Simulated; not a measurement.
# Rh4Ti4As4, a composed functional: a self-consistent calculation at fixed positions

Program: an electronic-structure code (development build), plane waves with its own PAW datasets. The cell is a slab in vacuum. It was generated, and needn't be a real material.

## Input

Lengths are in Å, energies in eV and positions fractional. Keys for the starting density, mixing and convergence are left out.

```yaml
crystal:
  lattice:
    - [3.929725, 0.0, 0.0]
    - [-0.037033, 7.567169, 0.0]
    - [0.0, 0.0, 13.681586]
  atoms:
    - { symbol: Rh, position: [0.319323, 0.046063, 0.363539] }
    - { symbol: Rh, position: [0.788002, 0.574995, 0.274893] }
    - { symbol: Rh, position: [0.277175, 0.441133, 0.126718] }
    - { symbol: Rh, position: [0.764392, 0.926849, 0.033273] }
    - { symbol: Ti, position: [0.2867, 0.702788, 0.423854] }
    - { symbol: Ti, position: [0.795127, 0.166022, 0.21149] }
    - { symbol: Ti, position: [0.262748, 0.795157, 0.183083] }
    - { symbol: Ti, position: [0.760967, 0.325759, 0.447087] }
    - { symbol: As, position: [0.221382, 0.108241, 0.076213] }
    - { symbol: As, position: [0.739079, 0.627658, 0.074665] }
    - { symbol: As, position: [0.25359, 0.370164, 0.315514] }
    - { symbol: As, position: [0.808944, 0.876145, 0.309183] }
kpoints:
  mp_grid: { grid: [5, 3, 1], shift: [0.0, 0.0, 0.0] }
magnetization:
  spin_polarized: false
scf:
  occupations: { method: fermi_dirac }
  lower_state_search: "off"
hamiltonian:
  pseudopotentials: { kind: paw }
  xc: { exchange: rpbe, correlation: pbe }
basis:
  ecutwfc: 420
```

## Result

- Free energy: -55107.7326 eV per cell, -4592.3111 eV per atom (its zero depends on the PAW datasets)
- Energy extrapolated to zero smearing: -55107.4734 eV per cell
- Valence electrons: 176
- k-points at the start of the run: 8
- Spin: not polarised

Electrons near each atom are the smooth valence density's integral over a sphere (radii in Å: Rh 1.40, Ti 1.40, As 1.40). The spheres may overlap, only waves up to 11 Å⁻¹ are summed, and the values aren't ionic charges.

| Atom | Electrons |
|---|---|
| Rh 1 | 16.31 |
| Rh 2 | 16.42 |
| Rh 3 | 16.24 |
| Rh 4 | 16.30 |
| Ti 5 | 10.52 |
| Ti 6 | 10.75 |
| Ti 7 | 10.81 |
| Ti 8 | 10.50 |
| As 9 | 14.28 |
| As 10 | 14.27 |
| As 11 | 14.33 |
| As 12 | 14.59 |

Long-wave Fourier components of the smooth valence density, as its integral over the cell times exp(-iG·r), in electrons:

| h k l | d, Å | Re | Im |
|---|---|---|---|
| 0 0 1 | 13.682 | 15.6 | -116 |
| 0 1 0 | 7.567 | 2.37 | 6.62 |
| 0 0 2 | 6.841 | -8.66 | -2.08 |
| 0 1 1 | 6.622 | 10.2 | 11.7 |
| 0 1 -1 | 6.622 | 3.59 | 4.24 |
| 0 1 2 | 5.075 | 12.4 | 7.59 |
| 0 1 -2 | 5.075 | 8.58 | -6.51 |
| 0 0 3 | 4.561 | 24.0 | -35.1 |
| 1 0 0 | 3.930 | 2.21 | 0.08 |
| 0 1 3 | 3.906 | 18.1 | 1.84 |
| 0 1 -3 | 3.906 | 22.2 | 12.9 |
| 0 2 0 | 3.784 | 13.4 | 0.87 |
| 1 0 1 | 3.777 | -0.34 | 4.94 |
| 1 0 -1 | 3.777 | 8.04 | 10.7 |

This state isn't known to be the ground state.
